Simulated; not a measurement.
# TaCuN2, r2SCAN: a self-consistent calculation at fixed positions

Program: an electronic-structure code (development build), plane waves with its own PAW datasets. The cell is strained, with displaced atoms. It was generated, and needn't be a real material.

## Input

Lengths are in Å, energies in eV and positions fractional. Keys for the starting density, mixing and convergence are left out.

```yaml
crystal:
  lattice:
    - [3.098763, 0.016032, -0.001846]
    - [-1.535497, 2.794951, 0.028913]
    - [-0.012677, -1.808734, 5.907563]
  atoms:
    - { symbol: Ta, position: [0.504534, 0.998387, 0.498774] }
    - { symbol: Cu, position: [0.001894, 0.001156, 0.996354] }
    - { symbol: "N", position: [0.11386, 0.239691, 0.357211] }
    - { symbol: "N", position: [0.893565, 0.758449, 0.639395] }
kpoints:
  mp_grid: { grid: [7, 7, 3], shift: [0.5, 0.0, 0.0] }
magnetization:
  spin_polarized: false
scf:
  occupations: { method: fermi_dirac }
  lower_state_search: "off"
hamiltonian:
  pseudopotentials: { kind: paw }
  xc: r2scan
basis:
  ecutwfc: 500
```

## Result

- Free energy: -17346.3674 eV per cell, -4336.5919 eV per atom (its zero depends on the PAW datasets)
- Energy extrapolated to zero smearing: -17346.3673 eV per cell
- Valence electrons: 42
- k-points at the start of the run: 74
- Spin: not polarised

Electrons near each atom are the smooth valence density's integral over a sphere (radii in Å: Ta 1.40, Cu 1.40, N 1.02). The spheres may overlap, only waves up to 11 Å⁻¹ are summed, and the values aren't ionic charges.

| Atom | Electrons |
|---|---|
| Ta 1 | 12.05 |
| Cu 2 | 18.29 |
| N 3 | 5.21 |
| N 4 | 5.21 |

Long-wave Fourier components of the smooth valence density, as its integral over the cell times exp(-iG·r), in electrons:

| h k l | d, Å | Re | Im |
|---|---|---|---|
| 0 0 1 | 5.925 | 1.19 | 0.26 |
| 0 0 2 | 2.963 | 19.5 | 0.73 |
| 0 1 -1 | 2.760 | 13.0 | -0.46 |
| 1 0 0 | 2.696 | 13.1 | -0.12 |
| 0 1 0 | 2.688 | 19.8 | -0.04 |
| 1 -1 0 | 2.674 | 12.5 | 0.03 |
| 1 0 -1 | 2.598 | 18.9 | -0.67 |
| 1 -1 1 | 2.576 | 19.6 | 0.07 |
| 0 1 -2 | 2.349 | 12.0 | -0.62 |
| 1 0 1 | 2.331 | 12.1 | 0.11 |
| 1 -1 -1 | 2.319 | 11.9 | -0.35 |
| 0 1 1 | 2.223 | 3.91 | 0.05 |
| 1 0 -2 | 2.153 | 4.30 | -0.35 |
| 1 -1 2 | 2.139 | 3.97 | 0.62 |

This state isn't known to be the ground state.
